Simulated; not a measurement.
# Li2P2S6, LDA: a self-consistent calculation at fixed positions

Program: an electronic-structure code (development build), plane waves with its own PAW datasets. The cell is a known structure type with other elements put in, at an estimated volume, with no exact symmetry. It was generated, and needn't be a real material.

## Input

Lengths are in Å, energies in eV and positions fractional. Keys for the starting density, mixing and convergence are left out.

```yaml
crystal:
  lattice:
    - [5.41200281, 3.41084738, -0.11891502]
    - [5.37699539, -3.35531295, -0.0252099]
    - [3.75307634, 0.08994036, -5.29385205]
  atoms:
    - { symbol: Li, position: [0.258845, 0.740736, 0.002544] }
    - { symbol: Li, position: [0.740392, 0.293639, 0.992586] }
    - { symbol: P, position: [0.104733, 0.190249, 0.408038] }
    - { symbol: P, position: [0.836021, 0.841046, 0.590732] }
    - { symbol: S, position: [0.760145, 0.201839, 0.517745] }
    - { symbol: S, position: [0.208591, 0.751183, 0.514044] }
    - { symbol: S, position: [0.180952, 0.234474, 0.63703] }
    - { symbol: S, position: [0.820921, 0.771463, 0.320935] }
    - { symbol: S, position: [0.338809, 0.320075, 0.078224] }
    - { symbol: S, position: [0.665327, 0.702188, 0.945893] }
kpoints:
  mp_grid: { grid: [4, 4, 4], shift: [0.0, 0.5, 0.0] }
magnetization:
  spin_polarized: false
scf:
  occupations: { method: cold, width: 0.0202 }
  lower_state_search: "off"
hamiltonian:
  pseudopotentials: { kind: paw }
  xc: lda
basis:
  ecutwfc: 420
```

## Result

- Free energy: -7076.4069 eV per cell, -707.6407 eV per atom (its zero depends on the PAW datasets)
- Energy extrapolated to zero smearing: -7076.4069 eV per cell
- Valence electrons: 52
- k-points at the start of the run: 32
- Spin: not polarised

Electrons near each atom are the smooth valence density's integral over a sphere (radii in Å: Li 1.40, P 1.39, S 1.32). The spheres may overlap, only waves up to 11 Å⁻¹ are summed, and the values aren't ionic charges.

| Atom | Electrons |
|---|---|
| Li 1 | 2.84 |
| Li 2 | 2.85 |
| P 3 | 5.95 |
| P 4 | 6.04 |
| S 5 | 5.83 |
| S 6 | 5.43 |
| S 7 | 5.51 |
| S 8 | 5.39 |
| S 9 | 5.64 |
| S 10 | 5.64 |

Long-wave Fourier components of the smooth valence density, as its integral over the cell times exp(-iG·r), in electrons:

| h k l | d, Å | Re | Im |
|---|---|---|---|
| 0 1 0 | 5.364 | 1.51 | 0.30 |
| 1 0 0 | 5.325 | 4.89 | 0.91 |
| 0 0 1 | 5.242 | -6.59 | -0.37 |
| 1 1 1 | 5.167 | 0.60 | -0.60 |
| 1 0 1 | 4.749 | -10.5 | 0.16 |
| 0 1 1 | 4.617 | -6.61 | 2.04 |
| 1 1 0 | 4.359 | -1.93 | 1.94 |
| 1 -1 0 | 3.382 | 6.41 | 1.45 |
| 1 1 2 | 3.243 | 12.5 | -0.38 |
| 0 1 -1 | 3.237 | -6.26 | 0.62 |
| 2 1 1 | 3.186 | 6.75 | -0.60 |
| 1 0 -1 | 3.179 | -7.83 | 0.34 |
| 1 2 1 | 3.161 | 5.03 | -1.47 |
| 1 -1 1 | 2.878 | -0.79 | -2.20 |

This state isn't known to be the ground state.
